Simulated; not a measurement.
# Ba2Au4S4, PBE: a self-consistent calculation at fixed positions

Program: an electronic-structure code (development build), plane waves with its own PAW datasets. The cell is a crystal's, with a point defect. It was generated, and needn't be a real material.

## Input

Lengths are in Å, energies in eV and positions fractional. Keys for the starting density, mixing and convergence are left out.

```yaml
crystal:
  lattice:
    - [-0.046163, 6.323995, -0.00322]
    - [6.476093, -0.046163, -0.072839]
    - [3.287848, 3.142138, -6.143931]
  atoms:
    - { symbol: Ba, position: [0.360727, 0.597349, 0.793161] }
    - { symbol: Ba, position: [0.632848, 0.419602, 0.240161] }
    - { symbol: Au, position: [0.99399, 0.493821, 0.500311] }
    - { symbol: Au, position: [0.484399, 0.992502, 0.021782] }
    - { symbol: S, position: [0.010201, 0.999024, 0.488067] }
    - { symbol: Au, position: [0.033273, 0.976881, 0.987515] }
    - { symbol: S, position: [0.149512, 0.411839, 0.214362] }
    - { symbol: S, position: [0.356351, 0.133353, 0.724551] }
    - { symbol: S, position: [0.872185, 0.611387, 0.745482] }
    - { symbol: Au, position: [0.634074, 0.894351, 0.250866] }
kpoints:
  mp_grid: { grid: [3, 3, 3], shift: [0.0, 0.5, 0.0] }
magnetization:
  spin_polarized: false
scf:
  occupations: { method: fermi_dirac }
  lower_state_search: "off"
hamiltonian:
  pseudopotentials: { kind: paw }
  xc: pbe
basis:
  ecutwfc: 420
```

## Result

- Free energy: -68106.5733 eV per cell, -6810.6573 eV per atom (its zero depends on the PAW datasets)
- Energy extrapolated to zero smearing: -68106.5640 eV per cell
- Valence electrons: 120
- k-points at the start of the run: 14
- Spin: not polarised

Electrons near each atom are the smooth valence density's integral over a sphere (radii in Å: Ba 1.40, Au 1.40, S 1.32). The spheres may overlap, only waves up to 11 Å⁻¹ are summed, and the values aren't ionic charges.

| Atom | Electrons |
|---|---|
| Ba 1 | 7.46 |
| Ba 2 | 7.39 |
| Au 3 | 18.03 |
| Au 4 | 18.13 |
| S 5 | 5.17 |
| Au 6 | 18.32 |
| S 7 | 5.55 |
| S 8 | 5.84 |
| S 9 | 5.60 |
| Au 10 | 18.34 |

Long-wave Fourier components of the smooth valence density, as its integral over the cell times exp(-iG·r), in electrons:

| h k l | d, Å | Re | Im |
|---|---|---|---|
| 0 0 1 | 6.105 | 14.1 | -13.2 |
| 0 1 1 | 5.776 | 41.6 | -5.69 |
| 0 1 0 | 5.666 | 17.5 | 10.3 |
| 1 0 1 | 5.618 | -2.82 | 5.18 |
| 1 0 0 | 5.612 | 4.07 | 3.12 |
| 1 -1 0 | 4.557 | -11.0 | 4.87 |
| 1 1 1 | 4.491 | 14.3 | 12.2 |
| 1 -1 -1 | 3.679 | -5.54 | -6.11 |
| 1 1 2 | 3.647 | 4.22 | 4.21 |
| 1 -1 1 | 3.625 | 24.1 | 0.57 |
| 1 1 0 | 3.589 | -24.2 | -1.16 |
| 0 1 2 | 3.482 | 11.7 | -6.02 |
| 1 0 2 | 3.424 | 28.1 | -6.64 |
| 1 0 -1 | 3.420 | -29.9 | -15.0 |

This state isn't known to be the ground state.
